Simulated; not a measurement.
# Mg6Pt2, r2SCAN: a self-consistent calculation at fixed positions

Program: an electronic-structure code (development build), plane waves with its own PAW datasets. The cell is strained, with displaced atoms. It was generated, and needn't be a real material.

## Input

Lengths are in Å, energies in eV and positions fractional. Keys for the starting density, mixing and convergence are left out.

```yaml
crystal:
  lattice:
    - [4.479514, 0.18453, 0.02555]
    - [-2.079949, 3.761574, -0.007511]
    - [0.046455, 0.011051, 8.060729]
  atoms:
    - { symbol: Mg, position: [0.0563, 0.005889, 0.265357] }
    - { symbol: Mg, position: [0.002654, 0.024087, 0.709927] }
    - { symbol: Pt, position: [0.269951, 0.653409, 0.244045] }
    - { symbol: Pt, position: [0.68934, 0.294646, 0.741488] }
    - { symbol: Mg, position: [0.384288, 0.611481, 0.579202] }
    - { symbol: Mg, position: [0.76374, 0.372728, 0.083435] }
    - { symbol: Mg, position: [0.328405, 0.602539, 0.962537] }
    - { symbol: Mg, position: [0.723052, 0.353516, 0.419839] }
kpoints:
  mp_grid: { grid: [5, 5, 3], shift: [0.0, 0.5, 0.5] }
magnetization:
  spin_polarized: false
scf:
  occupations: { method: fermi_dirac }
  lower_state_search: "off"
hamiltonian:
  pseudopotentials: { kind: paw }
  xc: r2scan
basis:
  ecutwfc: 500
```

## Result

- Free energy: -36632.9598 eV per cell, -4579.1200 eV per atom (its zero depends on the PAW datasets)
- Energy extrapolated to zero smearing: -36632.9112 eV per cell
- Valence electrons: 96
- k-points at the start of the run: 38
- Spin: not polarised

Electrons near each atom are the smooth valence density's integral over a sphere (radii in Å: Mg 1.40, Pt 1.40). The spheres may overlap, only waves up to 11 Å⁻¹ are summed, and the values aren't ionic charges.

| Atom | Electrons |
|---|---|
| Mg 1 | 9.75 |
| Mg 2 | 9.51 |
| Pt 3 | 17.44 |
| Pt 4 | 17.20 |
| Mg 5 | 9.18 |
| Mg 6 | 9.31 |
| Mg 7 | 9.29 |
| Mg 8 | 9.26 |

Long-wave Fourier components of the smooth valence density, as its integral over the cell times exp(-iG·r), in electrons:

| h k l | d, Å | Re | Im |
|---|---|---|---|
| 0 0 1 | 8.060 | -2.72 | -2.82 |
| 0 0 2 | 4.030 | -22.2 | -8.12 |
| 1 0 0 | 4.009 | -1.58 | -0.28 |
| 0 1 0 | 3.844 | -18.2 | -5.46 |
| 1 -1 0 | 3.732 | -16.3 | 4.08 |
| 1 0 1 | 3.606 | -14.6 | -9.19 |
| 1 0 -1 | 3.574 | 16.1 | 3.26 |
| 0 1 1 | 3.472 | 9.81 | 6.14 |
| 0 1 -1 | 3.467 | -17.8 | -1.99 |
| 1 -1 1 | 3.397 | -3.06 | 7.31 |
| 1 -1 -1 | 3.375 | -6.81 | -3.16 |
| 1 0 2 | 2.858 | -13.8 | 2.08 |
| 1 0 -2 | 2.826 | -13.2 | 2.49 |
| 0 1 2 | 2.784 | -15.2 | 4.60 |

This state isn't known to be the ground state.
